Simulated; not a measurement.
# NdAu3, PBE with spin-orbit coupling: a self-consistent calculation at fixed positions

Program: an electronic-structure code (development build), plane waves with its own PAW datasets. The cell is a crystal's, with a point defect. It was generated, and needn't be a real material.

## Input

Lengths are in Å, energies in eV and positions fractional. Keys for the starting density, mixing and convergence are left out.

```yaml
crystal:
  lattice:
    - [-0.011598, 4.3916, -0.007138]
    - [4.404783, -0.011598, 0.002738]
    - [2.193351, 2.198453, -5.257857]
  atoms:
    - { symbol: Nd, position: [0.968778, 0.988168, 0.993892], spin: 3, spin_axis: [0.35918, 0.36002, -0.86103] }
    - { symbol: Au, position: [0.43775, 0.360867, 0.2352] }
    - { symbol: Au, position: [0.573644, 0.644396, 0.786819] }
    - { symbol: Au, position: [0.219835, 0.820809, 0.523689] }
kpoints:
  mp_grid: { grid: [5, 5, 4], shift: [0.5, 0.0, 0.0] }
magnetization:
  noncollinear: true
  spin_orbit: true
scf:
  occupations: { method: fermi_dirac }
hamiltonian:
  pseudopotentials: { kind: paw_fr }
  xc: pbe
basis:
  ecutwfc: 420
```

## Result

- Free energy: -46899.0362 eV per cell, -11724.7591 eV per atom (its zero depends on the PAW datasets)
- Energy extrapolated to zero smearing: -46898.9517 eV per cell
- Valence electrons: 71
- k-points at the start of the run: 100
- Spin: spinor wavefunctions
- Total spin moment of the cell: about (2.1, 2.2, 1.8) μB

Electrons near each atom are the smooth valence density's integral over a sphere (radii in Å: Nd 1.40, Au 1.40). The spheres may overlap, only waves up to 11 Å⁻¹ are summed, and the values aren't ionic charges. The spin moments are the program's own, under a smooth weight round each atom that overlaps its neighbours', so an atom can show some of a neighbour's spin and they needn't add up to the total.

| Atom | Electrons | Spin moment (x, y, z), μB |
|---|---|---|
| Nd 1 | 11.47 | 1.84, 1.95, 1.60 |
| Au 2 | 18.15 | 0.00, 0.00, 0.00 |
| Au 3 | 18.07 | 0.00, 0.00, 0.00 |
| Au 4 | 18.12 | 0.00, 0.00, 0.00 |

Long-wave Fourier components of the smooth valence density, as its integral over the cell times exp(-iG·r), in electrons:

| h k l | d, Å | Re | Im |
|---|---|---|---|
| 0 0 1 | 5.256 | -0.28 | 2.44 |
| 0 1 0 | 4.064 | -3.12 | 14.0 |
| 0 1 1 | 4.061 | -24.3 | -8.75 |
| 1 0 1 | 4.057 | -7.89 | 18.2 |
| 1 0 0 | 4.048 | -14.8 | -11.4 |
| 1 -1 0 | 3.118 | 18.7 | -6.74 |
| 1 1 1 | 3.102 | 19.2 | 3.91 |
| 0 1 -1 | 2.744 | 17.0 | -9.22 |
| 1 0 2 | 2.743 | 19.9 | -11.7 |
| 0 1 2 | 2.740 | 20.3 | 7.55 |
| 1 0 -1 | 2.735 | 7.71 | 11.1 |
| 1 -1 1 | 2.685 | 8.78 | 6.37 |
| 1 -1 -1 | 2.678 | 25.3 | 8.45 |
| 1 1 2 | 2.673 | 15.7 | -3.86 |

This state isn't known to be the ground state. An open f shell has many self-consistent states, and a run often ends in a higher one.
